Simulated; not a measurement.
# K2Sn2As2, r2SCAN: a self-consistent calculation at fixed positions

Program: an electronic-structure code (development build), plane waves with its own PAW datasets. The cell is strained, with displaced atoms. It was generated, and needn't be a real material.

## Input

Lengths are in Å, energies in eV and positions fractional. Keys for the starting density, mixing and convergence are left out.

```yaml
crystal:
  lattice:
    - [3.888645, -0.02753, -9.7e-05]
    - [-1.968164, 3.635067, -0.058799]
    - [-0.000305, -0.212302, 12.61351]
  atoms:
    - { symbol: K, position: [0.337024, 0.696438, 0.013677] }
    - { symbol: K, position: [0.695518, 0.316183, 0.497015] }
    - { symbol: Sn, position: [0.957742, 0.986731, 0.290378] }
    - { symbol: Sn, position: [0.983507, 0.990906, 0.78561] }
    - { symbol: As, position: [0.317203, 0.681532, 0.681343] }
    - { symbol: As, position: [0.662964, 0.347467, 0.173267] }
kpoints:
  mp_grid: { grid: [5, 5, 2], shift: [0.0, 0.5, 0.0] }
magnetization:
  spin_polarized: false
scf:
  occupations: { method: fermi_dirac }
  lower_state_search: "off"
hamiltonian:
  pseudopotentials: { kind: paw }
  xc: r2scan
basis:
  ecutwfc: 500
```

## Result

- Free energy: -24893.8875 eV per cell, -4148.9812 eV per atom (its zero depends on the PAW datasets)
- Energy extrapolated to zero smearing: -24893.8870 eV per cell
- Valence electrons: 76
- k-points at the start of the run: 26
- Spin: not polarised

Electrons near each atom are the smooth valence density's integral over a sphere (radii in Å: K 1.40, Sn 1.40, As 1.40). The spheres may overlap, only waves up to 11 Å⁻¹ are summed, and the values aren't ionic charges.

| Atom | Electrons |
|---|---|
| K 1 | 7.89 |
| K 2 | 7.87 |
| Sn 3 | 12.21 |
| Sn 4 | 12.28 |
| As 5 | 14.17 |
| As 6 | 14.09 |

Long-wave Fourier components of the smooth valence density, as the integral over the cell of the density times exp(-iG·r), in electrons:

| h k l | d, Å | Re | Im |
|---|---|---|---|
| 0 0 1 | 12.608 | 0.26 | -0.46 |
| 0 0 2 | 6.304 | -23.0 | -11.4 |
| 0 0 3 | 4.203 | 0.12 | -4.33 |
| 0 1 0 | 3.619 | 3.36 | 2.46 |
| 0 1 -1 | 3.510 | 15.9 | 0.28 |
| 0 1 1 | 3.449 | -17.4 | 3.71 |
| 1 -1 0 | 3.445 | -1.23 | 0.80 |
| 1 0 0 | 3.406 | 2.80 | 3.11 |
| 1 -1 1 | 3.336 | -13.5 | -2.36 |
| 1 -1 -1 | 3.310 | 16.0 | 1.76 |
| 1 0 -1 | 3.301 | -20.0 | -3.38 |
| 1 0 1 | 3.275 | 16.1 | -0.28 |
| 0 1 -2 | 3.185 | -13.4 | -18.8 |
| 0 0 4 | 3.152 | 14.3 | 4.80 |

This state isn't known to be the ground state.
